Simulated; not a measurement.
# Sr2OsBr, r2SCAN: a self-consistent calculation at fixed positions

Program: an electronic-structure code (development build), plane waves with its own PAW datasets. The cell is a known structure type with other elements put in, at an estimated volume. It was generated, and needn't be a real material.

## Input

Lengths are in Å, energies in eV and positions fractional. Keys for the starting density, mixing and convergence are left out.

```yaml
crystal:
  lattice:
    - [3.986704, 0.0, 0.0]
    - [-1.993352, 3.452588, 0.0]
    - [0.0, -2.301722, 7.379852]
  atoms:
    - { symbol: Sr, position: [0.2277, 0.4554, 0.6831] }
    - { symbol: Sr, position: [0.7723, 0.5446, 0.3169] }
    - { symbol: Os, position: [0.5, 0.0, 0.5] }
    - { symbol: Br, position: [0.0, 0.0, 0.0] }
kpoints:
  mp_grid: { grid: [5, 6, 3], shift: [0.0, 0.0, 0.5] }
magnetization:
  spin_polarized: false
scf:
  occupations: { method: fermi_dirac, width: 0.0418 }
  lower_state_search: "off"
hamiltonian:
  pseudopotentials: { kind: paw }
  xc: r2scan
basis:
  ecutwfc: 500
```

## Result

- Free energy: -21299.3944 eV per cell, -5324.8486 eV per atom (its zero depends on the PAW datasets)
- Energy extrapolated to zero smearing: -21299.3682 eV per cell
- Valence electrons: 43
- k-points at the start of the run: 46
- Spin: not polarised

Electrons near each atom are the smooth valence density's integral over a sphere (radii in Å: Sr 1.40, Os 1.40, Br 1.40). The spheres may overlap, only waves up to 11 Å⁻¹ are summed, and the values aren't ionic charges.

| Atom | Electrons |
|---|---|
| Sr 1 | 8.41 |
| Sr 2 | 8.41 |
| Os 3 | 15.26 |
| Br 4 | 6.14 |

Long-wave Fourier components of the smooth valence density, as its integral over the cell times exp(-iG·r), in electrons:

| h k l | d, Å | Re | Im |
|---|---|---|---|
| 0 0 1 | 7.380 | -15.5 | 0.00 |
| 0 0 2 | 3.690 | 7.48 | 0.00 |
| 0 1 -1 | 3.411 | -5.39 | 0.00 |
| 1 0 0 | 3.411 | -5.39 | 0.00 |
| 1 -1 0 | 3.411 | -5.39 | 0.00 |
| 0 1 0 | 3.296 | 3.58 | 0.00 |
| 1 0 -1 | 3.296 | 3.58 | 0.00 |
| 1 -1 1 | 3.296 | 3.58 | 0.00 |
| 0 1 -2 | 2.929 | 19.5 | 0.00 |
| 1 0 1 | 2.929 | 19.5 | 0.00 |
| 1 -1 -1 | 2.929 | 19.5 | 0.00 |
| 0 1 1 | 2.723 | -0.63 | 0.00 |
| 1 0 -2 | 2.723 | -0.63 | 0.00 |
| 1 -1 2 | 2.723 | -0.63 | 0.00 |

This state isn't known to be the ground state.
